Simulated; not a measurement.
# La2Al2O6, r2SCAN: a self-consistent calculation at fixed positions

Program: an electronic-structure code (development build), plane waves with its own PAW datasets. The cell is strained, with displaced atoms. It was generated, and needn't be a real material.

## Input

Lengths are in Å, energies in eV and positions fractional. Keys for the starting density, mixing and convergence are left out.

```yaml
crystal:
  lattice:
    - [2.694369, 1.557799, 4.422172]
    - [-2.728656, 1.540962, 4.449128]
    - [-0.031725, -3.171019, 4.4612]
  atoms:
    - { symbol: La, position: [0.314686, 0.186633, 0.272432] }
    - { symbol: La, position: [0.784784, 0.76451, 0.729293] }
    - { symbol: Al, position: [0.002943, 0.983995, 0.033382] }
    - { symbol: Al, position: [0.473634, 0.507673, 0.524837] }
    - { symbol: O, position: [0.743397, 0.731026, 0.245566] }
    - { symbol: O, position: [0.220547, 0.782685, 0.724806] }
    - { symbol: O, position: [0.736952, 0.247548, 0.767302] }
    - { symbol: O, position: [0.205581, 0.29763, 0.741107] }
    - { symbol: O, position: [0.804678, 0.198931, 0.229063] }
    - { symbol: O, position: [0.267688, 0.749697, 0.196655] }
kpoints:
  mp_grid: { grid: [4, 4, 4], shift: [0.5, 0.5, 0.0] }
magnetization:
  spin_polarized: false
scf:
  occupations: { method: fermi_dirac }
  lower_state_search: "off"
hamiltonian:
  pseudopotentials: { kind: paw }
  xc: r2scan
basis:
  ecutwfc: 500
```

## Result

- Free energy: -17039.6131 eV per cell, -1703.9613 eV per atom (its zero depends on the PAW datasets)
- Energy extrapolated to zero smearing: -17039.6131 eV per cell
- Valence electrons: 64
- k-points at the start of the run: 32
- Spin: not polarised

Electrons near each atom are the smooth valence density's integral over a sphere (radii in Å: La 1.40, Al 1.40, O 0.95). The spheres may overlap, only waves up to 11 Å⁻¹ are summed, and the values aren't ionic charges.

| Atom | Electrons |
|---|---|
| La 1 | 8.21 |
| La 2 | 8.19 |
| Al 3 | 5.03 |
| Al 4 | 3.51 |
| O 5 | 5.82 |
| O 6 | 5.86 |
| O 7 | 5.78 |
| O 8 | 5.82 |
| O 9 | 5.90 |
| O 10 | 5.87 |

Long-wave Fourier components of the smooth valence density, as the integral over the cell of the density times exp(-iG·r), in electrons:

| h k l | d, Å | Re | Im |
|---|---|---|---|
| 0 0 1 | 4.465 | 0.30 | 0.14 |
| 1 1 1 | 4.444 | 0.11 | -0.07 |
| 0 1 0 | 4.428 | 3.81 | 0.99 |
| 1 0 0 | 4.426 | 1.92 | 0.19 |
| 0 1 1 | 3.875 | 1.12 | -3.35 |
| 1 1 0 | 3.833 | 1.27 | 0.98 |
| 1 0 1 | 3.830 | 1.16 | 4.91 |
| 1 1 2 | 2.736 | -0.60 | -4.20 |
| 1 0 -1 | 2.729 | -1.63 | -2.00 |
| 1 2 1 | 2.721 | -0.93 | -0.87 |
| 0 1 -1 | 2.715 | -1.73 | 2.44 |
| 1 -1 0 | 2.711 | -1.90 | 0.47 |
| 2 1 1 | 2.704 | -2.12 | -5.83 |
| 0 1 2 | 2.341 | 2.87 | 0.14 |

This state isn't known to be the ground state.
